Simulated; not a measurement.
# ZnP2K4, PBE: a self-consistent calculation at fixed positions

Program: an electronic-structure code (development build), plane waves with its own PAW datasets. The cell is strained, with displaced atoms. It was generated, and needn't be a real material.

## Input

Lengths are in Å, energies in eV and positions fractional. Keys for the starting density, mixing and convergence are left out.

```yaml
crystal:
  lattice:
    - [5.725966, 0.004981, -0.014715]
    - [-2.85867, 4.951432, 0.021892]
    - [-0.025479, -3.276832, 8.780491]
  atoms:
    - { symbol: Zn, position: [0.00548, 0.005906, 0.97115] }
    - { symbol: P, position: [0.05685, 0.131658, 0.267145] }
    - { symbol: P, position: [0.878817, 0.809272, 0.733558] }
    - { symbol: K, position: [0.491039, 0.843711, 0.185783] }
    - { symbol: K, position: [0.605977, 0.188639, 0.839393] }
    - { symbol: K, position: [0.174034, 0.353658, 0.650491] }
    - { symbol: K, position: [0.810704, 0.634884, 0.371825] }
kpoints:
  mp_grid: { grid: [4, 4, 2], shift: [0.0, 0.0, 0.5] }
magnetization:
  spin_polarized: false
scf:
  occupations: { method: fermi_dirac }
  lower_state_search: "off"
hamiltonian:
  pseudopotentials: { kind: paw }
  xc: pbe
basis:
  ecutwfc: 420
```

## Result

- Free energy: -10983.1363 eV per cell, -1569.0195 eV per atom (its zero depends on the PAW datasets)
- Energy extrapolated to zero smearing: -10983.1349 eV per cell
- Valence electrons: 58
- k-points at the start of the run: 16
- Spin: not polarised

Electrons near each atom are the smooth valence density's integral over a sphere (radii in Å: Zn 1.40, P 1.39, K 1.40). The spheres may overlap, only waves up to 11 Å⁻¹ are summed, and the values aren't ionic charges.

| Atom | Electrons |
|---|---|
| Zn 1 | 11.34 |
| P 2 | 4.27 |
| P 3 | 4.53 |
| K 4 | 7.87 |
| K 5 | 7.84 |
| K 6 | 7.84 |
| K 7 | 7.87 |

Long-wave Fourier components of the smooth valence density, as its integral over the cell times exp(-iG·r), in electrons:

| h k l | d, Å | Re | Im |
|---|---|---|---|
| 0 0 1 | 8.790 | 7.32 | 2.10 |
| 1 -1 0 | 4.875 | 12.9 | 2.28 |
| 1 0 0 | 4.874 | 9.92 | 5.00 |
| 0 1 -1 | 4.864 | 5.48 | -1.24 |
| 0 1 0 | 4.646 | 11.5 | -0.60 |
| 1 0 -1 | 4.646 | -1.51 | -2.67 |
| 1 -1 1 | 4.626 | 2.38 | 1.77 |
| 0 0 2 | 4.395 | -7.25 | 5.06 |
| 1 -1 -1 | 3.974 | -0.16 | 0.04 |
| 1 0 1 | 3.961 | 2.62 | 4.06 |
| 0 1 -2 | 3.949 | 3.02 | -3.29 |
| 0 1 1 | 3.621 | 27.8 | -1.95 |
| 1 0 -2 | 3.616 | 22.7 | -4.14 |
| 1 -1 2 | 3.598 | 23.5 | -1.94 |

This state isn't known to be the ground state.
